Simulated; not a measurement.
# Li2AgIn, a composed functional: a self-consistent calculation at fixed positions

Program: an electronic-structure code (development build), plane waves with its own PAW datasets. The cell is strained, with displaced atoms. It was generated, and needn't be a real material.

## Input

Lengths are in Å, energies in eV and positions fractional. Keys for the starting density, mixing and convergence are left out.

```yaml
crystal:
  lattice:
    - [-0.039049, 3.382732, 3.288614]
    - [3.304841, 0.040802, 3.208763]
    - [3.296551, 3.294591, 0.049092]
  atoms:
    - { symbol: Li, position: [0.252688, 0.293943, 0.187188] }
    - { symbol: Ag, position: [0.749493, 0.701173, 0.822776] }
    - { symbol: In, position: [0.009351, 0.014424, 0.9603] }
    - { symbol: Li, position: [0.489652, 0.554418, 0.459784] }
kpoints:
  mp_grid: { grid: [3, 3, 3], shift: [0, 0, 0] }
magnetization:
  spin_polarized: false
scf:
  occupations: { method: fermi_dirac, width: 0.0132 }
hamiltonian:
  pseudopotentials: { kind: paw }
  xc: { preset: r2scan0, exx: 0.362 }
basis:
  ecutwfc: 500
```

## Result

The hybrid ran on the mesh above. Its free energy and density were then corrected to a 5×5×5 mesh, by adding the change that an r2SCAN run showed between the two meshes.

- Free energy: -13625.8277 eV per cell, -3406.4569 eV per atom (its zero depends on the PAW datasets)
- Valence electrons: 38
- k-points at the start of the run: 14
- Spin: not polarised

Electrons near each atom are the smooth valence density's integral over a sphere (radii in Å: Li 1.40, Ag 1.40, In 1.40). The spheres may overlap, only waves up to 11 Å⁻¹ are summed, and the values aren't ionic charges.

| Atom | Electrons |
|---|---|
| Li 1 | 2.72 |
| Ag 2 | 18.20 |
| In 3 | 11.52 |
| Li 4 | 2.73 |

Long-wave Fourier components of the smooth valence density, as the integral over the cell of the density times exp(-iG·r), in electrons:

| h k l | d, Å | Re | Im |
|---|---|---|---|
| 1 0 0 | 3.875 | 6.93 | 11.9 |
| 1 1 1 | 3.815 | 4.54 | -11.4 |
| 0 1 0 | 3.750 | 1.96 | 11.7 |
| 0 0 1 | 3.738 | 13.9 | 12.8 |
| 0 1 1 | 3.320 | -5.28 | 2.94 |
| 1 0 1 | 3.316 | -4.05 | 7.40 |
| 1 1 0 | 3.222 | -4.71 | -5.23 |
| 1 -1 0 | 2.363 | 18.6 | -1.82 |
| 2 1 1 | 2.358 | 19.1 | -1.02 |
| 1 1 2 | 2.330 | 16.7 | -2.60 |
| 1 0 -1 | 2.323 | 17.5 | 1.75 |
| 1 2 1 | 2.302 | 18.5 | 0.79 |
| 0 1 -1 | 2.267 | 14.9 | 3.02 |
| 2 0 1 | 2.026 | -0.87 | -6.16 |

This state isn't known to be the ground state.
